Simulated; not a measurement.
# Sb8Be8Na8, PBE: a self-consistent calculation at fixed positions

Program: an electronic-structure code (development build), plane waves with its own PAW datasets. The cell is strained, with displaced atoms. It was generated, and needn't be a real material.

## Input

Lengths are in Å, energies in eV and positions fractional. Keys for the starting density, mixing and convergence are left out.

```yaml
crystal:
  lattice:
    - [5.82555, 3.573689, 0.044619]
    - [-3.850734, 7.090279, 0.0786]
    - [0.005981, 0.105513, 9.238563]
  atoms:
    - { symbol: Sb, position: [0.16416, 0.250822, 0.281244] }
    - { symbol: Sb, position: [0.20966, 0.725062, 0.231067] }
    - { symbol: Sb, position: [0.647864, 0.019532, 0.242926] }
    - { symbol: Sb, position: [0.636657, 0.486784, 0.248986] }
    - { symbol: Sb, position: [0.357374, 0.998918, 0.753119] }
    - { symbol: Sb, position: [0.336874, 0.54122, 0.743095] }
    - { symbol: Sb, position: [0.834398, 0.24236, 0.717941] }
    - { symbol: Sb, position: [0.809201, 0.774079, 0.745565] }
    - { symbol: Be, position: [0.194389, 0.291255, 0.740912] }
    - { symbol: Be, position: [0.186377, 0.757547, 0.709624] }
    - { symbol: Be, position: [0.666265, 0.971858, 0.748387] }
    - { symbol: Be, position: [0.662251, 0.522522, 0.721463] }
    - { symbol: Be, position: [0.351382, 0.965073, 0.28462] }
    - { symbol: Be, position: [0.351691, 0.523699, 0.276322] }
    - { symbol: Be, position: [0.842003, 0.249105, 0.269679] }
    - { symbol: Be, position: [0.800188, 0.777623, 0.27362] }
    - { symbol: Na, position: [0.017951, 0.000128, 0.983645] }
    - { symbol: Na, position: [0.975463, 0.498124, 0.023526] }
    - { symbol: Na, position: [0.487305, 0.246336, 0.999275] }
    - { symbol: Na, position: [0.470121, 0.761413, 0.002967] }
    - { symbol: Na, position: [0.997231, 0.027369, 0.518545] }
    - { symbol: Na, position: [0.030506, 0.524391, 0.483285] }
    - { symbol: Na, position: [0.495512, 0.241105, 0.512788] }
    - { symbol: Na, position: [0.508486, 0.745236, 0.483565] }
kpoints:
  mp_grid: { grid: [3, 3, 2], shift: [0.5, 0.0, 0.5] }
magnetization:
  spin_polarized: false
scf:
  occupations: { method: fermi_dirac }
  lower_state_search: "off"
hamiltonian:
  pseudopotentials: { kind: paw }
  xc: pbe
basis:
  ecutwfc: 420
```

## Result

- Free energy: -64504.2699 eV per cell, -2687.6779 eV per atom (its zero depends on the PAW datasets)
- Energy extrapolated to zero smearing: -64504.2567 eV per cell
- Valence electrons: 208
- k-points at the start of the run: 9
- Spin: not polarised

Electrons near each atom are the smooth valence density's integral over a sphere (radii in Å: Sb 1.40, Be 1.31, Na 1.40). The spheres may overlap, only waves up to 11 Å⁻¹ are summed, and the values aren't ionic charges.

| Atom | Electrons |
|---|---|
| Sb 1 | 13.33 |
| Sb 2 | 13.58 |
| Sb 3 | 13.53 |
| Sb 4 | 13.50 |
| Sb 5 | 13.43 |
| Sb 6 | 13.59 |
| Sb 7 | 13.27 |
| Sb 8 | 13.59 |
| Be 9 | 1.80 |
| Be 10 | 2.27 |
| Be 11 | 3.00 |
| Be 12 | 2.01 |
| Be 13 | 2.15 |
| Be 14 | 3.03 |
| Be 15 | 2.12 |
| Be 16 | 1.76 |
| Na 17 | 8.22 |
| Na 18 | 8.22 |
| Na 19 | 8.24 |
| Na 20 | 8.35 |
| Na 21 | 8.36 |
| Na 22 | 8.30 |
| Na 23 | 8.33 |
| Na 24 | 8.37 |

Long-wave Fourier components of the smooth valence density, as the integral over the cell of the density times exp(-iG·r), in electrons:

| h k l | d, Å | Re | Im |
|---|---|---|---|
| 0 0 1 | 9.237 | -5.95 | -0.51 |
| 0 1 0 | 8.056 | 1.84 | 1.36 |
| 1 0 0 | 6.824 | -11.3 | -4.48 |
| 0 1 1 | 6.129 | -2.55 | 14.3 |
| 0 1 -1 | 6.016 | 5.89 | -2.84 |
| 1 0 1 | 5.521 | -6.84 | 1.36 |
| 1 0 -1 | 5.457 | 2.04 | -4.22 |
| 1 1 0 | 5.348 | 4.61 | -1.04 |
| 1 -1 0 | 5.077 | -6.72 | 11.2 |
| 1 1 1 | 4.673 | 0.65 | -0.24 |
| 0 0 2 | 4.618 | -41.4 | -5.65 |
| 1 1 -1 | 4.585 | 1.58 | -1.38 |
| 1 -1 -1 | 4.455 | -3.62 | -11.1 |
| 1 -1 1 | 4.444 | -4.14 | -2.01 |

This state isn't known to be the ground state.
